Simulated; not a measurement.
# Cu8Ag2Ho2, PBE: a self-consistent calculation at fixed positions

Program: an electronic-structure code (development build), plane waves with its own PAW datasets. The cell is a known structure type with other elements put in, at an estimated volume. It was generated, and needn't be a real material.

## Input

Lengths are in Å, energies in eV and positions fractional. Keys for the starting density, mixing and convergence are left out.

```yaml
crystal:
  lattice:
    - [0.0, 3.55321038, 3.55321038]
    - [3.55321038, 0.0, 3.55321038]
    - [7.10642076, 7.10642076, 0.0]
  atoms:
    - { symbol: Cu, position: [0.37423, 0.37423, 0.187115], spin: 1.0 }
    - { symbol: Cu, position: [0.37423, 0.37423, 0.687115], spin: 1.0 }
    - { symbol: Cu, position: [0.87731, 0.37423, 0.187115], spin: 1.0 }
    - { symbol: Cu, position: [0.87731, 0.37423, 0.687115], spin: 1.0 }
    - { symbol: Cu, position: [0.37423, 0.37423, 0.438655], spin: 1.0 }
    - { symbol: Cu, position: [0.37423, 0.37423, 0.938655], spin: 1.0 }
    - { symbol: Cu, position: [0.37423, 0.87731, 0.187115], spin: 1.0 }
    - { symbol: Cu, position: [0.37423, 0.87731, 0.687115], spin: 1.0 }
    - { symbol: Ag, position: [0.0, 0.0, 0.0] }
    - { symbol: Ag, position: [0.0, 0.0, 0.5] }
    - { symbol: Ho, position: [0.75, 0.75, 0.375], spin: 4.0 }
    - { symbol: Ho, position: [0.75, 0.75, 0.875], spin: 4.0 }
kpoints:
  mp_grid: { grid: [5, 5, 3], shift: [0.5, 0.5, 0.5] }
magnetization:
  spin_polarized: true
scf:
  occupations: { method: fermi_dirac }
hamiltonian:
  pseudopotentials: { kind: paw }
  xc: pbe
basis:
  ecutwfc: 420
```

## Result

- Free energy: -90823.6721 eV per cell, -7568.6393 eV per atom (its zero depends on the PAW datasets)
- Energy extrapolated to zero smearing: -90823.5141 eV per cell
- Valence electrons: 232
- k-points at the start of the run: 38 (the crystal's symmetry wasn't imposed)
- Spin: collinear

Electrons near each atom are the smooth valence density's integral over a sphere (radii in Å: Cu 1.40, Ag 1.40, Ho 1.40). The spheres may overlap, only waves up to 11 Å⁻¹ are summed, and the values aren't ionic charges. The spin moments are the program's own, from other spheres that don't overlap.

| Atom | Electrons | Spin moment, μB |
|---|---|---|
| Cu 1 | 18.70 | 0.01 |
| Cu 2 | 18.70 | 0.01 |
| Cu 3 | 18.70 | 0.01 |
| Cu 4 | 18.70 | 0.01 |
| Cu 5 | 18.70 | 0.01 |
| Cu 6 | 18.70 | 0.01 |
| Cu 7 | 18.70 | 0.00 |
| Cu 8 | 18.70 | 0.00 |
| Ag 9 | 17.96 | 0.00 |
| Ag 10 | 17.96 | 0.00 |
| Ho 11 | 18.79 | 3.66 |
| Ho 12 | 18.79 | 3.66 |

Long-wave Fourier components of the smooth valence density, as its integral over the cell times exp(-iG·r), in electrons:

| h k l | d, Å | Re | Im |
|---|---|---|---|
| 0 0 2 | 4.103 | -15.3 | -14.6 |
| 0 1 0 | 4.103 | -15.3 | -14.6 |
| 1 0 0 | 4.103 | -15.3 | -14.6 |
| 1 1 2 | 4.103 | -15.3 | 14.6 |
| 0 1 2 | 3.553 | -3.00 | 0.00 |
| 1 0 2 | 3.553 | -3.00 | 0.00 |
| 1 1 0 | 3.553 | -3.00 | 0.00 |
| 0 1 -2 | 2.513 | 45.2 | 0.00 |
| 1 0 -2 | 2.513 | 45.3 | 0.00 |
| 1 1 4 | 2.513 | 45.3 | 0.00 |
| 1 2 2 | 2.513 | 45.3 | 0.00 |
| 1 -1 0 | 2.513 | 45.3 | 0.00 |
| 2 1 2 | 2.513 | 45.3 | 0.00 |
| 0 1 4 | 2.143 | 52.1 | -53.8 |

This state isn't known to be the ground state. An open f shell has many self-consistent states, and a run often ends in a higher one.
